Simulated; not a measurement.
# Ga4Mn2Co2, PBE with spin-orbit coupling: a self-consistent calculation at fixed positions

Program: an electronic-structure code (development build), plane waves with its own PAW datasets. The cell is strained, with displaced atoms. It was generated, and needn't be a real material.

## Input

Lengths are in Å, energies in eV and positions fractional. Keys for the starting density, mixing and convergence are left out.

```yaml
crystal:
  lattice:
    - [-5.665169, 2.895112, 2.652371]
    - [2.963814, 0.021254, 2.893577]
    - [2.931365, 3.03897, 0.053703]
  atoms:
    - { symbol: Ga, position: [0.129166, 0.371682, 0.393186] }
    - { symbol: Ga, position: [0.611294, 0.881577, 0.82644] }
    - { symbol: Ga, position: [0.377014, 0.130405, 0.122372] }
    - { symbol: Ga, position: [0.878041, 0.605483, 0.623485] }
    - { symbol: Mn, position: [0.228261, 0.708384, 0.763527] }
    - { symbol: Mn, position: [0.747961, 0.263618, 0.2603] }
    - { symbol: Co, position: [0.011588, 0.020788, 0.982303] }
    - { symbol: Co, position: [0.484883, 0.4796, 0.525077] }
kpoints:
  mp_grid: { grid: [3, 5, 5], shift: [0.5, 0.0, 0.5] }
magnetization:
  noncollinear: true
  spin_orbit: true
scf:
  occupations: { method: fermi_dirac }
hamiltonian:
  pseudopotentials: { kind: paw_fr }
  xc: pbe
basis:
  ecutwfc: 420
```

## Result

- Free energy: -33182.8574 eV per cell, -4147.8572 eV per atom (its zero depends on the PAW datasets)
- Energy extrapolated to zero smearing: -33182.6728 eV per cell
- Valence electrons: 116
- k-points at the start of the run: 38
- Spin: spinor wavefunctions, with every site's spin moment under 0.01 μB

Electrons near each atom are the smooth valence density's integral over a sphere (radii in Å: Ga 1.40, Mn 1.40, Co 1.39). The spheres may overlap, only waves up to 11 Å⁻¹ are summed, and the values aren't ionic charges.

| Atom | Electrons |
|---|---|
| Ga 1 | 12.64 |
| Ga 2 | 12.48 |
| Ga 3 | 12.55 |
| Ga 4 | 12.58 |
| Mn 5 | 15.01 |
| Mn 6 | 14.84 |
| Co 7 | 17.01 |
| Co 8 | 17.02 |

Long-wave Fourier components of the smooth valence density, as its integral over the cell times exp(-iG·r), in electrons:

| h k l | d, Å | Re | Im |
|---|---|---|---|
| 1 0 0 | 6.486 | 0.87 | -3.56 |
| 0 0 1 | 3.606 | -2.86 | 6.40 |
| 1 -1 -1 | 3.559 | 5.24 | -3.09 |
| 0 1 0 | 3.477 | -4.57 | -5.44 |
| 0 1 1 | 3.422 | 4.13 | -1.25 |
| 1 -1 0 | 3.392 | 2.52 | 0.64 |
| 1 0 -1 | 3.333 | 4.69 | -2.72 |
| 2 0 0 | 3.243 | 6.14 | -2.56 |
| 1 0 1 | 2.997 | 10.6 | -2.47 |
| 2 -1 -1 | 2.886 | 9.17 | 6.01 |
| 1 1 0 | 2.817 | 8.09 | 2.59 |
| 2 -1 0 | 2.685 | 1.76 | -3.41 |
| 1 1 1 | 2.679 | -0.45 | -3.83 |
| 2 0 -1 | 2.576 | -3.27 | -6.34 |

A later search on this cell and these settings reached a state 52 meV per atom lower, so the state above isn't the ground state.
